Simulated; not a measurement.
# Se4Sb2Tl2, r2SCAN with spin-orbit coupling: a self-consistent calculation at fixed positions

Program: an electronic-structure code (development build), plane waves with its own PAW datasets. The cell is strained, with displaced atoms. It was generated, and needn't be a real material.

## Input

Lengths are in Å, energies in eV and positions fractional. Keys for the starting density, mixing and convergence are left out.

```yaml
crystal:
  lattice:
    - [4.032772, -0.015392, 0.012582]
    - [-0.01657, 4.429327, -0.00379]
    - [0.03612, -0.010107, 11.86345]
  atoms:
    - { symbol: Se, position: [0.975364, 0.519962, 0.271992] }
    - { symbol: Se, position: [0.527912, 0.510419, 0.772069] }
    - { symbol: Se, position: [0.977122, 0.492099, 0.725599] }
    - { symbol: Se, position: [0.482087, 0.515162, 0.225324] }
    - { symbol: Sb, position: [0.986031, 0.991338, 0.00123] }
    - { symbol: Sb, position: [0.471416, 0.984996, 0.49188] }
    - { symbol: Tl, position: [0.492478, 0.473807, 0.997113] }
    - { symbol: Tl, position: [0.007527, 0.494048, 0.494666] }
kpoints:
  mp_grid: { grid: [5, 4, 2], shift: [0.5, 0.0, 0.0] }
magnetization:
  noncollinear: true
  spin_orbit: true
scf:
  occupations: { method: fermi_dirac }
hamiltonian:
  pseudopotentials: { kind: paw_fr }
  xc: r2scan
basis:
  ecutwfc: 500
```

## Result

- Free energy: -57718.6436 eV per cell, -7214.8304 eV per atom (its zero depends on the PAW datasets)
- Energy extrapolated to zero smearing: -57718.5508 eV per cell
- Valence electrons: 120
- k-points at the start of the run: 22
- Spin: spinor wavefunctions, with every site's spin moment under 0.01 μB

Electrons near each atom are the smooth valence density's integral over a sphere (radii in Å: Se 1.40, Sb 1.40, Tl 1.40). The spheres may overlap, only waves up to 11 Å⁻¹ are summed, and the values aren't ionic charges.

| Atom | Electrons |
|---|---|
| Se 1 | 15.72 |
| Se 2 | 15.90 |
| Se 3 | 15.88 |
| Se 4 | 15.70 |
| Sb 5 | 13.01 |
| Sb 6 | 13.02 |
| Tl 7 | 11.42 |
| Tl 8 | 11.43 |

Long-wave Fourier components of the smooth valence density, as the integral over the cell of the density times exp(-iG·r), in electrons:

| h k l | d, Å | Re | Im |
|---|---|---|---|
| 0 0 1 | 11.863 | 0.06 | -1.04 |
| 0 0 2 | 5.932 | -7.59 | 1.35 |
| 0 1 0 | 4.429 | -48.1 | 2.89 |
| 0 1 -1 | 4.152 | -2.52 | -0.77 |
| 0 1 1 | 4.147 | 2.79 | -2.03 |
| 1 0 0 | 4.033 | 0.13 | 2.69 |
| 0 0 3 | 3.954 | 0.08 | -2.29 |
| 1 0 1 | 3.825 | -6.90 | 2.43 |
| 1 0 -1 | 3.811 | 0.03 | 2.25 |
| 0 1 -2 | 3.552 | 49.9 | -3.61 |
| 0 1 2 | 3.546 | 48.9 | -2.07 |
| 1 0 2 | 3.345 | -0.56 | -6.42 |
| 1 0 -2 | 3.325 | 0.85 | -4.72 |
| 1 -1 0 | 2.993 | 0.18 | -3.70 |

A later search on this cell and these settings reached a state 13 meV per atom lower, so the state above isn't the ground state.
